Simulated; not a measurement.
# Ba2F2Cu2Ge2, r2SCAN: a self-consistent calculation at fixed positions

Program: an electronic-structure code (development build), plane waves with its own PAW datasets. The cell is a known structure type with other elements put in, at an estimated volume. It was generated, and needn't be a real material.

## Input

Lengths are in Å, energies in eV and positions fractional. Keys for the starting density, mixing and convergence are left out.

```yaml
crystal:
  lattice:
    - [4.18083164, 0.0, 0.0]
    - [0.0, 4.18083164, 0.0]
    - [0.0, 0.0, 9.21152467]
  atoms:
    - { symbol: Ba, position: [0.75, 0.75, 0.35079] }
    - { symbol: Ba, position: [0.25, 0.25, 0.64921] }
    - { symbol: F, position: [0.25, 0.75, 0.5] }
    - { symbol: F, position: [0.75, 0.25, 0.5] }
    - { symbol: Cu, position: [0.25, 0.75, 0.0] }
    - { symbol: Cu, position: [0.75, 0.25, 0.0] }
    - { symbol: Ge, position: [0.25, 0.25, 0.16604] }
    - { symbol: Ge, position: [0.75, 0.75, 0.83396] }
kpoints:
  mp_grid: { grid: [4, 4, 2], shift: [0.5, 0.5, 0.0] }
magnetization:
  spin_polarized: false
scf:
  occupations: { method: fermi_dirac }
  lower_state_search: "off"
hamiltonian:
  pseudopotentials: { kind: paw }
  xc: r2scan
basis:
  ecutwfc: 500
```

## Result

- Free energy: -35423.6552 eV per cell, -4427.9569 eV per atom (its zero depends on the PAW datasets)
- Energy extrapolated to zero smearing: -35423.5913 eV per cell
- Valence electrons: 100
- k-points at the start of the run: 6
- Spin: not polarised

Electrons near each atom are the smooth valence density's integral over a sphere (radii in Å: Ba 1.40, F 0.96, Cu 1.40, Ge 1.40). The spheres may overlap, only waves up to 11 Å⁻¹ are summed, and the values aren't ionic charges.

| Atom | Electrons |
|---|---|
| Ba 1 | 7.41 |
| Ba 2 | 7.41 |
| F 3 | 6.79 |
| F 4 | 6.79 |
| Cu 5 | 18.46 |
| Cu 6 | 18.46 |
| Ge 7 | 12.94 |
| Ge 8 | 12.94 |

Long-wave Fourier components of the smooth valence density, as its integral over the cell times exp(-iG·r), in electrons:

| h k l | d, Å | Re | Im |
|---|---|---|---|
| 0 0 1 | 9.211 | 26.3 | 0.00 |
| 0 0 2 | 4.606 | 31.1 | 0.00 |
| 0 1 1 | 3.807 | -10.9 | 0.00 |
| 0 1 -1 | 3.807 | 10.9 | 0.00 |
| 1 0 1 | 3.807 | -10.9 | 0.00 |
| 1 0 -1 | 3.807 | 10.9 | 0.00 |
| 0 1 2 | 3.096 | -24.0 | 0.00 |
| 0 1 -2 | 3.096 | 24.0 | 0.00 |
| 1 0 2 | 3.096 | -24.0 | 0.00 |
| 1 0 -2 | 3.096 | 24.0 | 0.00 |
| 0 0 3 | 3.071 | 5.27 | 0.00 |
| 1 1 0 | 2.956 | 14.1 | 0.00 |
| 1 -1 0 | 2.956 | -14.1 | 0.00 |
| 1 1 1 | 2.815 | 11.8 | 0.00 |

This state isn't known to be the ground state.
